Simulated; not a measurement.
# Pa, LDA: a self-consistent calculation at fixed positions

Program: an electronic-structure code (development build), plane waves with its own PAW datasets. The system is an isolated atom, molecule or cluster in a periodic box.

## Input

Lengths are in Å, energies in eV and positions fractional. Keys for the starting density, mixing and convergence are left out.

```yaml
crystal:
  lattice:
    - [11.578843, 0.0, 0.0]
    - [0.0, 8.47497, 0.0]
    - [0.0, 0.0, 9.104873]
  atoms:
    - { symbol: Pa, position: [0.36979, 0.076274, 0.446112] }
kpoints:
  mp_grid: { grid: [1, 1, 1], shift: [0.0, 0.0, 0.0] }
magnetization:
  spin_polarized: false
scf:
  occupations: { method: fermi_dirac }
  lower_state_search: "off"
hamiltonian:
  pseudopotentials: { kind: paw }
  xc: lda
basis:
  ecutwfc: 420
```

## Result

- Free energy: -13270.3555 eV per cell, -13270.3555 eV per atom (its zero depends on the PAW datasets)
- Energy extrapolated to zero smearing: -13269.9080 eV per cell
- Valence electrons: 13
- k-points at the start of the run: 1
- Spin: not polarised

Electrons near each atom are the smooth valence density's integral over a sphere (radii in Å: Pa 1.40). The spheres may overlap, only waves up to 11 Å⁻¹ are summed, and the values aren't ionic charges.

| Atom | Electrons |
|---|---|
| Pa 1 | 9.65 |

Long-wave Fourier components of the smooth valence density, as its integral over the cell times exp(-iG·r), in electrons:

| h k l | d, Å | Re | Im |
|---|---|---|---|
| 1 0 0 | 11.579 | -8.14 | -8.69 |
| 0 0 1 | 9.105 | -10.6 | -3.75 |
| 0 1 0 | 8.475 | 9.79 | -5.09 |
| 1 0 1 | 7.157 | 4.20 | 9.55 |
| 1 0 -1 | 7.157 | 9.25 | 4.81 |
| 1 1 0 | 6.839 | -9.63 | -3.40 |
| 1 -1 0 | 6.839 | -2.76 | -9.83 |
| 0 1 1 | 6.204 | -9.64 | 1.37 |
| 0 1 -1 | 6.204 | -6.66 | 7.11 |
| 2 0 0 | 5.789 | -0.62 | 9.42 |
| 1 1 1 | 5.468 | 7.07 | 5.68 |
| 1 1 -1 | 5.468 | 9.07 | 0.00 |
| 1 -1 1 | 5.468 | -0.59 | 9.05 |
| 1 -1 -1 | 5.468 | 5.21 | 7.42 |

This state isn't known to be the ground state.
